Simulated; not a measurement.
# Pr2Te2, LDA: a self-consistent calculation at fixed positions

Program: an electronic-structure code (development build), plane waves with its own PAW datasets. The cell is strained, with displaced atoms. It was generated, and needn't be a real material.

## Input

Lengths are in Å, energies in eV and positions fractional. Keys for the starting density, mixing and convergence are left out.

```yaml
crystal:
  lattice:
    - [-2.759791, 5.49369, 3.110865]
    - [3.034283, 0.08654, 3.212277]
    - [3.180107, 2.986645, -0.059284]
  atoms:
    - { symbol: Pr, position: [0.935396, 0.944317, 0.044515] }
    - { symbol: Pr, position: [0.52114, 0.502545, 0.009011] }
    - { symbol: Te, position: [0.298148, 0.821972, 0.47055] }
    - { symbol: Te, position: [0.709806, 0.203502, 0.542046] }
kpoints:
  mp_grid: { grid: [3, 5, 5], shift: [0.5, 0.5, 0.5] }
magnetization:
  spin_polarized: false
scf:
  occupations: { method: fermi_dirac }
  lower_state_search: "off"
hamiltonian:
  pseudopotentials: { kind: paw }
  xc: lda
basis:
  ecutwfc: 420
```

## Result

- Free energy: -27161.4353 eV per cell, -6790.3588 eV per atom (its zero depends on the PAW datasets)
- Energy extrapolated to zero smearing: -27161.0275 eV per cell
- Valence electrons: 58
- k-points at the start of the run: 38
- Spin: not polarised

Electrons near each atom are the smooth valence density's integral over a sphere (radii in Å: Pr 1.40, Te 1.40). The spheres may overlap, only waves up to 11 Å⁻¹ are summed, and the values aren't ionic charges.

| Atom | Electrons |
|---|---|
| Pr 1 | 10.55 |
| Pr 2 | 10.79 |
| Te 3 | 14.32 |
| Te 4 | 14.59 |

Long-wave Fourier components of the smooth valence density, as its integral over the cell times exp(-iG·r), in electrons:

| h k l | d, Å | Re | Im |
|---|---|---|---|
| 1 0 0 | 6.660 | -8.58 | 5.88 |
| 0 1 0 | 3.809 | 7.68 | 2.05 |
| 0 1 1 | 3.740 | -3.35 | 1.41 |
| 0 0 1 | 3.652 | -7.35 | -1.53 |
| 1 0 1 | 3.599 | 1.14 | 2.26 |
| 1 1 1 | 3.558 | -6.48 | 4.60 |
| 1 -1 0 | 3.406 | -7.60 | -1.57 |
| 2 0 0 | 3.330 | -6.92 | 3.91 |
| 1 1 0 | 3.215 | 26.5 | 1.68 |
| 1 -1 -1 | 3.028 | 29.8 | 3.32 |
| 1 0 -1 | 2.913 | 7.62 | 4.00 |
| 2 0 1 | 2.834 | 25.9 | -0.55 |
| 2 1 1 | 2.757 | 9.57 | 3.59 |
| 2 -1 0 | 2.595 | 2.66 | 3.19 |

This state isn't known to be the ground state.
